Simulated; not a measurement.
# Br3Sn2Ga2, a composed functional: a self-consistent calculation at fixed positions

Program: an electronic-structure code (development build), plane waves with its own PAW datasets. The cell is a known structure type with other elements put in, then strained and with its atoms displaced. It was generated, and needn't be a real material.

## Input

Lengths are in Å, energies in eV and positions fractional. Keys for the starting density, mixing and convergence are left out.

```yaml
crystal:
  lattice:
    - [3.07106, 2.004266, 5.237616]
    - [-3.33306, 1.953121, 5.42078]
    - [-0.175292, -3.461373, 5.149272]
  atoms:
    - { symbol: Br, position: [0.012422, 0.005248, 0.503128] }
    - { symbol: Br, position: [0.457254, 0.987102, 0.029355] }
    - { symbol: Br, position: [0.006556, 0.49835, 0.998254] }
    - { symbol: Sn, position: [0.207729, 0.238923, 0.245851] }
    - { symbol: Sn, position: [0.715059, 0.785145, 0.751242] }
    - { symbol: Ga, position: [0.993216, 0.027966, 0.998656] }
    - { symbol: Ga, position: [0.453454, 0.523276, 0.518441] }
kpoints:
  mp_grid: { grid: [4, 4, 4], shift: [0.0, 0.0, 0.5] }
magnetization:
  spin_polarized: false
scf:
  occupations: { method: fermi_dirac, width: 0.0658 }
  lower_state_search: "off"
hamiltonian:
  pseudopotentials: { kind: paw }
  xc: { exchange: r2scan, correlation: pbesol }
basis:
  ecutwfc: 500
```

## Result

- Free energy: -28065.3223 eV per cell, -4009.3318 eV per atom (its zero depends on the PAW datasets)
- Energy extrapolated to zero smearing: -28065.2887 eV per cell
- Valence electrons: 75
- k-points at the start of the run: 32
- Spin: not polarised

Electrons near each atom are the smooth valence density's integral over a sphere (radii in Å: Br 1.40, Sn 1.40, Ga 1.40). The spheres may overlap, only waves up to 11 Å⁻¹ are summed, and the values aren't ionic charges.

| Atom | Electrons |
|---|---|
| Br 1 | 7.00 |
| Br 2 | 6.84 |
| Br 3 | 7.07 |
| Sn 4 | 13.81 |
| Sn 5 | 12.72 |
| Ga 6 | 11.61 |
| Ga 7 | 11.61 |

Long-wave Fourier components of the smooth valence density, as its integral over the cell times exp(-iG·r), in electrons:

| h k l | d, Å | Re | Im |
|---|---|---|---|
| 0 1 0 | 5.300 | 8.27 | -0.42 |
| 1 1 1 | 5.254 | -19.1 | -2.50 |
| 1 0 0 | 5.215 | 6.15 | -4.64 |
| 0 0 1 | 5.035 | 5.23 | 0.58 |
| 1 1 0 | 4.615 | -3.89 | -5.31 |
| 0 1 1 | 4.577 | -4.75 | -3.55 |
| 1 0 1 | 4.330 | -3.64 | -2.84 |
| 1 2 1 | 3.328 | 31.9 | -2.56 |
| 1 -1 0 | 3.198 | 30.7 | 10.7 |
| 2 1 1 | 3.190 | 29.9 | 11.1 |
| 1 0 -1 | 3.177 | 31.7 | 6.60 |
| 0 1 -1 | 3.126 | 31.8 | -2.52 |
| 1 1 2 | 3.095 | 31.2 | 0.82 |
| 2 2 1 | 2.807 | 7.06 | -0.18 |

This state isn't known to be the ground state.
